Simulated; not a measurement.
# Ge2Lu6H4, r2SCAN: a self-consistent calculation at fixed positions

Program: an electronic-structure code (development build), plane waves with its own PAW datasets. The cell is a known structure type with other elements put in, then strained and with its atoms displaced. It was generated, and needn't be a real material.

## Input

Lengths are in Å, energies in eV and positions fractional. Keys for the starting density, mixing and convergence are left out.

```yaml
crystal:
  lattice:
    - [4.150446, 5.21914, 0.124961]
    - [4.304886, -5.339558, -0.017302]
    - [-0.063386, -0.065307, -5.177698]
  atoms:
    - { symbol: Ge, position: [0.687361, 0.298632, 0.75164] }
    - { symbol: Ge, position: [0.314832, 0.699778, 0.256292] }
    - { symbol: Lu, position: [0.110494, 0.894696, 0.747871] }
    - { symbol: Lu, position: [0.893381, 0.111825, 0.244389] }
    - { symbol: Lu, position: [0.596991, 0.823909, 0.753197] }
    - { symbol: Lu, position: [0.407815, 0.183252, 0.244052] }
    - { symbol: Lu, position: [0.817899, 0.595051, 0.249314] }
    - { symbol: Lu, position: [0.190626, 0.403021, 0.749106] }
    - { symbol: H, position: [0.158644, 0.146697, 0.993716] }
    - { symbol: H, position: [0.850535, 0.844829, 0.513022] }
    - { symbol: H, position: [0.861751, 0.85286, 0.003829] }
    - { symbol: H, position: [0.14827, 0.146635, 0.505508] }
kpoints:
  mp_grid: { grid: [3, 3, 4], shift: [0.0, 0.5, 0.0] }
magnetization:
  spin_polarized: false
scf:
  occupations: { method: fermi_dirac }
  lower_state_search: "off"
hamiltonian:
  pseudopotentials: { kind: paw }
  xc: r2scan
basis:
  ecutwfc: 500
```

## Result

- Free energy: -97137.6579 eV per cell, -8094.8048 eV per atom (its zero depends on the PAW datasets)
- Energy extrapolated to zero smearing: -97137.5481 eV per cell
- Valence electrons: 182
- k-points at the start of the run: 19
- Spin: not polarised

Electrons near each atom are the smooth valence density's integral over a sphere (radii in Å: Ge 1.40, Lu 1.40, H 0.66). The spheres may overlap, only waves up to 11 Å⁻¹ are summed, and the values aren't ionic charges.

| Atom | Electrons |
|---|---|
| Ge 1 | 12.74 |
| Ge 2 | 12.73 |
| Lu 3 | 22.90 |
| Lu 4 | 22.86 |
| Lu 5 | 22.81 |
| Lu 6 | 22.82 |
| Lu 7 | 22.77 |
| Lu 8 | 22.77 |
| H 9 | 0.74 |
| H 10 | 0.73 |
| H 11 | 0.73 |
| H 12 | 0.73 |

Long-wave Fourier components of the smooth valence density, as its integral over the cell times exp(-iG·r), in electrons:

| h k l | d, Å | Re | Im |
|---|---|---|---|
| 0 1 0 | 6.693 | 11.7 | -1.40 |
| 1 0 0 | 6.504 | 7.48 | -0.33 |
| 1 -1 0 | 5.276 | 9.06 | -0.10 |
| 0 0 1 | 5.175 | 1.33 | 0.16 |
| 1 1 0 | 4.225 | -6.47 | 0.66 |
| 1 0 -1 | 4.123 | -19.2 | 1.79 |
| 0 1 -1 | 4.101 | 18.0 | -3.05 |
| 0 1 1 | 4.087 | -16.0 | 0.26 |
| 1 0 1 | 3.980 | 18.0 | 0.33 |
| 1 -1 -1 | 3.745 | 24.1 | -1.25 |
| 1 -1 1 | 3.646 | -22.9 | 1.18 |
| 0 2 0 | 3.346 | -20.2 | 0.70 |
| 1 1 -1 | 3.315 | 2.14 | 0.48 |
| 1 -2 0 | 3.282 | 11.3 | 1.16 |

This state isn't known to be the ground state.
